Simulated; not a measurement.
# Rh2Ta, PBEsol with spin-orbit coupling: a self-consistent calculation at fixed positions

Program: an electronic-structure code (development build), plane waves with its own PAW datasets. The cell is a known structure type with other elements put in, then strained and with its atoms displaced. It was generated, and needn't be a real material.

## Input

Lengths are in Å, energies in eV and positions fractional. Keys for the starting density, mixing and convergence are left out.

```yaml
crystal:
  lattice:
    - [0.013157, -0.06191, 3.74151]
    - [2.851697, 0.038953, 0.010053]
    - [1.475742, 4.393, -1.934312]
  atoms:
    - { symbol: Rh, position: [0.297105, 0.812888, 0.647383], spin: 1, spin_axis: [0.29387, 0.8748, -0.38519] }
    - { symbol: Rh, position: [0.624406, 0.33173, 0.296262], spin: 1, spin_axis: [0.29387, 0.8748, -0.38519] }
    - { symbol: Ta, position: [0.972828, 0.061445, 0.957678] }
kpoints:
  mp_grid: { grid: [5, 7, 4], shift: [0.5, 0.0, 0.5] }
magnetization:
  noncollinear: true
  spin_orbit: true
scf:
  occupations: { method: fermi_dirac }
hamiltonian:
  pseudopotentials: { kind: paw_fr }
  xc: pbesol
basis:
  ecutwfc: 420
```

## Result

- Free energy: -22510.6243 eV per cell, -7503.5414 eV per atom (its zero depends on the PAW datasets)
- Energy extrapolated to zero smearing: -22510.5815 eV per cell
- Valence electrons: 47
- k-points at the start of the run: 140
- Spin: spinor wavefunctions, with every site's spin moment under 0.01 μB

Electrons near each atom are the smooth valence density's integral over a sphere (radii in Å: Rh 1.40, Ta 1.40). The spheres may overlap, only waves up to 11 Å⁻¹ are summed, and the values aren't ionic charges.

| Atom | Electrons |
|---|---|
| Rh 1 | 16.50 |
| Rh 2 | 16.45 |
| Ta 3 | 11.34 |

Long-wave Fourier components of the smooth valence density, as its integral over the cell times exp(-iG·r), in electrons:

| h k l | d, Å | Re | Im |
|---|---|---|---|
| 0 0 1 | 4.340 | -3.12 | 0.26 |
| 1 0 -1 | 3.476 | -5.07 | -1.63 |
| 1 0 0 | 3.395 | -4.44 | -1.70 |
| 0 1 1 | 2.730 | -10.6 | 3.98 |
| 0 1 0 | 2.687 | 4.21 | -1.62 |
| 1 0 -2 | 2.325 | 20.4 | -3.35 |
| 1 1 0 | 2.276 | 18.0 | -3.84 |
| 1 -1 -1 | 2.259 | 16.1 | 8.16 |
| 1 0 1 | 2.253 | 18.2 | 8.25 |
| 0 0 2 | 2.170 | -4.91 | -1.04 |
| 0 1 2 | 2.058 | 15.0 | -0.64 |
| 1 -1 -2 | 2.038 | 3.98 | 0.25 |
| 1 1 1 | 2.017 | 3.68 | 0.18 |
| 1 1 -1 | 2.014 | -7.03 | 2.47 |

This state isn't known to be the ground state.
